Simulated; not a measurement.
# S6CrHg, PBEsol +U with spin-orbit coupling: a self-consistent calculation at fixed positions

Program: an electronic-structure code (development build), plane waves with its own PAW datasets. The cell is a known structure type with other elements put in, at an estimated volume. It was generated, and needn't be a real material.

## Input

Lengths are in Å, energies in eV and positions fractional. Keys for the starting density, mixing and convergence are left out.

```yaml
crystal:
  lattice:
    - [6.016765, 0.0, 0.0]
    - [-3.008383, 5.210674, 0.0]
    - [0.0, -3.473778, 5.579118]
  atoms:
    - { symbol: S, position: [0.2385, 0.857, 0.7855] }
    - { symbol: S, position: [0.9285, 0.167, 0.7855] }
    - { symbol: S, position: [0.6185, 0.547, 0.7855] }
    - { symbol: S, position: [0.7615, 0.143, 0.2145] }
    - { symbol: S, position: [0.0715, 0.833, 0.2145] }
    - { symbol: S, position: [0.3815, 0.453, 0.2145] }
    - { symbol: Cr, position: [0.0, 0.0, 0.0], spin: 3, spin_axis: [0.0, -0.52856, 0.8489] }
    - { symbol: Hg, position: [0.5, 0.0, 0.5] }
kpoints:
  mp_grid: { grid: [4, 4, 3], shift: [0.0, 0.0, 0.0] }
magnetization:
  noncollinear: true
  spin_orbit: true
scf:
  occupations: { method: cold, width: 0.0371 }
hamiltonian:
  pseudopotentials: { kind: paw_fr }
  xc: pbesol
  hubbard:
    projectors: all-electron-ortho-atomic
    sites: [{ species: Cr, l: d, u_eff: 1.92 }]
basis:
  ecutwfc: 420
```

## Result

- Free energy: -22361.4502 eV per cell, -2795.1813 eV per atom (its zero depends on the PAW datasets)
- Energy extrapolated to zero smearing: -22361.4502 eV per cell
- Valence electrons: 70
- k-points at the start of the run: 26
- Spin: spinor wavefunctions
- Total spin moment of the cell: about (0.2, -0.3, 0.0) μB

Electrons near each atom are the smooth valence density's integral over a sphere (radii in Å: S 1.32, Cr 1.40, Hg 1.40). The spheres may overlap, only waves up to 11 Å⁻¹ are summed, and the values aren't ionic charges. The spin moments are the program's own, under a smooth weight round each atom that overlaps its neighbours', so an atom can show some of a neighbour's spin and they needn't add up to the total.

| Atom | Electrons | Spin moment (x, y, z), μB |
|---|---|---|
| S 1 | 5.09 | -0.10, 0.11, -0.01 |
| S 2 | 5.09 | -0.09, 0.10, -0.01 |
| S 3 | 5.09 | -0.10, 0.10, -0.01 |
| S 4 | 5.09 | -0.10, 0.11, -0.01 |
| S 5 | 5.09 | -0.09, 0.10, -0.01 |
| S 6 | 5.09 | -0.10, 0.10, -0.01 |
| Cr 7 | 14.33 | 1.04, -1.16, 0.10 |
| Hg 8 | 18.59 | -0.01, 0.01, 0.00 |

Eigenvalues of the Hubbard occupation matrices (spin and orbital together):

- Cr 7 3d: 0.22 0.24 0.24 0.45 0.45 0.56 0.56 0.75 0.77 0.79

Long-wave Fourier components of the smooth valence density, as its integral over the cell times exp(-iG·r), in electrons:

| h k l | d, Å | Re | Im |
|---|---|---|---|
| 0 0 1 | 5.579 | 1.31 | 0.00 |
| 1 -1 0 | 4.975 | -2.55 | 0.00 |
| 0 1 -1 | 4.975 | -2.56 | 0.00 |
| 1 0 0 | 4.975 | -2.56 | 0.00 |
| 0 1 0 | 4.423 | 28.3 | 0.00 |
| 1 -1 1 | 4.423 | 28.3 | 0.00 |
| 1 0 -1 | 4.423 | 28.3 | 0.00 |
| 1 -1 -1 | 3.263 | 22.7 | 0.00 |
| 1 0 1 | 3.263 | 22.7 | 0.00 |
| 0 1 -2 | 3.263 | 22.7 | 0.00 |
| 1 -2 1 | 3.008 | 14.4 | 0.00 |
| 1 1 -1 | 3.008 | 14.4 | 0.00 |
| 2 -1 0 | 3.008 | 14.4 | 0.00 |
| 0 1 1 | 2.816 | -3.58 | 0.00 |

This state isn't known to be the ground state.
